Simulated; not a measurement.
# Na4I2Cl2, PBE: a self-consistent calculation at fixed positions

Program: an electronic-structure code (development build), plane waves with its own PAW datasets. The cell is a known structure type with other elements put in, then strained and with its atoms displaced. It was generated, and needn't be a real material.

## Input

Lengths are in Å, energies in eV and positions fractional. Keys for the starting density, mixing and convergence are left out.

```yaml
crystal:
  lattice:
    - [6.964825, -0.032788, 0.030621]
    - [-0.020108, 4.460258, -0.046253]
    - [0.0317, -0.077982, 7.341057]
  atoms:
    - { symbol: Na, position: [0.54939, 0.986718, 0.791142] }
    - { symbol: Na, position: [0.977105, 0.484647, 0.745991] }
    - { symbol: Na, position: [0.533991, 0.975337, 0.226231] }
    - { symbol: Na, position: [0.022291, 0.561817, 0.236393] }
    - { symbol: I, position: [0.193594, 0.001698, 0.514031] }
    - { symbol: I, position: [0.374748, 0.492017, 0.986129] }
    - { symbol: Cl, position: [0.679403, 0.529339, 0.481628] }
    - { symbol: Cl, position: [0.862279, 0.006175, 0.991332] }
kpoints:
  mp_grid: { grid: [3, 4, 3], shift: [0.0, 0.0, 0.5] }
magnetization:
  spin_polarized: false
scf:
  occupations: { method: cold, width: 0.0301 }
  lower_state_search: "off"
hamiltonian:
  pseudopotentials: { kind: paw }
  xc: pbe
basis:
  ecutwfc: 420
```

## Result

- Free energy: -23142.0504 eV per cell, -2892.7563 eV per atom (its zero depends on the PAW datasets)
- Energy extrapolated to zero smearing: -23142.0504 eV per cell
- Valence electrons: 84
- k-points at the start of the run: 19
- Spin: not polarised

Electrons near each atom are the smooth valence density's integral over a sphere (radii in Å: Na 1.40, I 1.40, Cl 1.28). The spheres may overlap, only waves up to 11 Å⁻¹ are summed, and the values aren't ionic charges.

| Atom | Electrons |
|---|---|
| Na 1 | 8.30 |
| Na 2 | 8.20 |
| Na 3 | 8.23 |
| Na 4 | 8.20 |
| I 5 | 15.16 |
| I 6 | 15.20 |
| Cl 7 | 6.19 |
| Cl 8 | 6.23 |

Long-wave Fourier components of the smooth valence density, as its integral over the cell times exp(-iG·r), in electrons:

| h k l | d, Å | Re | Im |
|---|---|---|---|
| 0 0 1 | 7.340 | 3.76 | 2.16 |
| 1 0 0 | 6.964 | -3.73 | -10.5 |
| 1 0 1 | 5.074 | -11.7 | 3.58 |
| 1 0 -1 | 5.030 | -10.7 | 2.70 |
| 0 1 0 | 4.459 | 0.59 | 3.91 |
| 0 1 -1 | 3.847 | -16.5 | -1.14 |
| 0 1 1 | 3.776 | -8.20 | -0.76 |
| 1 -1 0 | 3.771 | -8.63 | -0.02 |
| 1 1 0 | 3.740 | -10.9 | 0.49 |
| 0 0 2 | 3.670 | 5.17 | 1.38 |
| 2 0 0 | 3.482 | 13.5 | -2.03 |
| 1 -1 1 | 3.385 | -0.38 | 26.3 |
| 1 1 -1 | 3.350 | -1.29 | 25.8 |
| 1 -1 -1 | 3.324 | 3.13 | 24.1 |

This state isn't known to be the ground state.
